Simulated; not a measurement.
# Al4Au4, PBE: a self-consistent calculation at fixed positions

Program: an electronic-structure code (development build), plane waves with its own PAW datasets. The cell matches entry 1523318 of the Crystallography Open Database, at 1.020 times its volume per atom.

## Input

Lengths are in Å, energies in eV and positions fractional. Keys for the starting density, mixing and convergence are left out.

```yaml
crystal:
  lattice:
    - [6.441172, 0.0, 0.0]
    - [0.0, 3.350118, 0.0]
    - [-0.34872, 0.0, 6.356729]
  atoms:
    - { symbol: Al, position: [0.318, 0.25, 0.9211] }
    - { symbol: Al, position: [0.682, 0.75, 0.0789] }
    - { symbol: Au, position: [0.4737, 0.25, 0.3092] }
    - { symbol: Au, position: [0.5263, 0.75, 0.6908] }
    - { symbol: Au, position: [0.0076, 0.25, 0.1871] }
    - { symbol: Au, position: [0.9924, 0.75, 0.8129] }
    - { symbol: Al, position: [0.8215, 0.25, 0.5492] }
    - { symbol: Al, position: [0.1785, 0.75, 0.4508] }
kpoints:
  mp_grid: { grid: [3, 5, 3], shift: [0.5, 0.0, 0.5] }
magnetization:
  spin_polarized: false
scf:
  occupations: { method: fermi_dirac }
  lower_state_search: "off"
hamiltonian:
  pseudopotentials: { kind: paw }
  xc: pbe
basis:
  ecutwfc: 420
```

## Result

- Free energy: -54750.4176 eV per cell, -6843.8022 eV per atom (its zero depends on the PAW datasets)
- Energy extrapolated to zero smearing: -54750.3727 eV per cell
- Valence electrons: 88
- k-points at the start of the run: 15
- Spin: not polarised

Electrons near each atom are the smooth valence density's integral over a sphere (radii in Å: Al 1.40, Au 1.40). The spheres may overlap, only waves up to 11 Å⁻¹ are summed, and the values aren't ionic charges.

| Atom | Electrons |
|---|---|
| Al 1 | 2.15 |
| Al 2 | 2.15 |
| Au 3 | 18.01 |
| Au 4 | 18.01 |
| Au 5 | 18.02 |
| Au 6 | 18.02 |
| Al 7 | 2.24 |
| Al 8 | 2.24 |

Long-wave Fourier components of the smooth valence density, as its integral over the cell times exp(-iG·r), in electrons:

| h k l | d, Å | Re | Im |
|---|---|---|---|
| 1 0 0 | 6.431 | 0.50 | 0.00 |
| 0 0 1 | 6.357 | 0.43 | 0.00 |
| 1 0 -1 | 4.650 | 26.0 | 0.00 |
| 1 0 1 | 4.402 | 14.6 | 0.00 |
| 2 0 0 | 3.216 | 46.6 | 0.00 |
| 0 0 2 | 3.178 | -33.8 | 0.00 |
| 1 1 0 | 2.971 | -4.86 | 0.00 |
| 1 -1 0 | 2.971 | 4.86 | 0.00 |
| 0 1 1 | 2.964 | -42.2 | 0.00 |
| 0 1 -1 | 2.964 | 42.2 | 0.00 |
| 2 0 -1 | 2.935 | -3.50 | 0.00 |
| 1 0 -2 | 2.913 | -2.14 | 0.00 |
| 2 0 1 | 2.808 | 5.14 | 0.00 |
| 1 0 2 | 2.789 | 3.02 | 0.00 |

This state isn't known to be the ground state.
